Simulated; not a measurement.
# Cs2Cu4Cl6, r2SCAN: a self-consistent calculation at fixed positions

Program: an electronic-structure code (development build), plane waves with its own PAW datasets. The cell is a known structure type with other elements put in, then strained and with its atoms displaced. It was generated, and needn't be a real material.

## Input

Lengths are in Å, energies in eV and positions fractional. Keys for the starting density, mixing and convergence are left out.

```yaml
crystal:
  lattice:
    - [4.76449, 5.82566, -0.031684]
    - [4.772807, -5.83231, 0.114762]
    - [-0.048925, 0.068945, -5.693524]
  atoms:
    - { symbol: Cs, position: [0.682989, 0.326167, 0.752166] }
    - { symbol: Cs, position: [0.322823, 0.683793, 0.253975] }
    - { symbol: Cu, position: [0.846015, 0.84846, 0.993793] }
    - { symbol: Cu, position: [0.152097, 0.1496, 0.489913] }
    - { symbol: Cu, position: [0.149164, 0.156043, 0.995298] }
    - { symbol: Cu, position: [0.842274, 0.845316, 0.497444] }
    - { symbol: Cl, position: [0.113349, 0.876513, 0.752468] }
    - { symbol: Cl, position: [0.879395, 0.117203, 0.254295] }
    - { symbol: Cl, position: [0.597099, 0.828867, 0.755884] }
    - { symbol: Cl, position: [0.406349, 0.169389, 0.240881] }
    - { symbol: Cl, position: [0.841903, 0.603688, 0.248084] }
    - { symbol: Cl, position: [0.163944, 0.403666, 0.745108] }
kpoints:
  mp_grid: { grid: [3, 3, 3], shift: [0.0, 0.0, 0.5] }
magnetization:
  spin_polarized: false
scf:
  occupations: { method: fermi_dirac }
  lower_state_search: "off"
hamiltonian:
  pseudopotentials: { kind: paw }
  xc: r2scan
basis:
  ecutwfc: 500
```

## Result

- Free energy: -44411.7187 eV per cell, -3700.9766 eV per atom (its zero depends on the PAW datasets)
- Energy extrapolated to zero smearing: -44411.7187 eV per cell
- Valence electrons: 136
- k-points at the start of the run: 14
- Spin: not polarised

Electrons near each atom are the smooth valence density's integral over a sphere (radii in Å: Cs 1.40, Cu 1.40, Cl 1.28). The spheres may overlap, only waves up to 11 Å⁻¹ are summed, and the values aren't ionic charges.

| Atom | Electrons |
|---|---|
| Cs 1 | 6.68 |
| Cs 2 | 6.68 |
| Cu 3 | 18.47 |
| Cu 4 | 18.39 |
| Cu 5 | 18.38 |
| Cu 6 | 18.47 |
| Cl 7 | 6.28 |
| Cl 8 | 6.29 |
| Cl 9 | 6.27 |
| Cl 10 | 6.25 |
| Cl 11 | 6.28 |
| Cl 12 | 6.26 |

Long-wave Fourier components of the smooth valence density, as its integral over the cell times exp(-iG·r), in electrons:

| h k l | d, Å | Re | Im |
|---|---|---|---|
| 0 1 0 | 7.385 | 40.0 | 0.69 |
| 1 0 0 | 7.377 | 40.6 | 0.98 |
| 1 -1 0 | 5.828 | 64.7 | 0.96 |
| 0 0 1 | 5.692 | 0.32 | -0.18 |
| 1 1 0 | 4.768 | -21.3 | -0.03 |
| 0 1 -1 | 4.573 | 1.40 | 0.15 |
| 1 0 1 | 4.511 | -0.26 | 0.24 |
| 1 0 -1 | 4.501 | 0.48 | -0.04 |
| 0 1 1 | 4.446 | -1.41 | -1.33 |
| 1 -1 1 | 4.123 | -2.43 | 0.30 |
| 1 -1 -1 | 4.022 | 2.59 | 0.18 |
| 0 2 0 | 3.692 | -28.5 | 0.15 |
| 2 0 0 | 3.688 | -27.0 | -0.41 |
| 1 1 -1 | 3.687 | 0.16 | 0.14 |

This state isn't known to be the ground state.
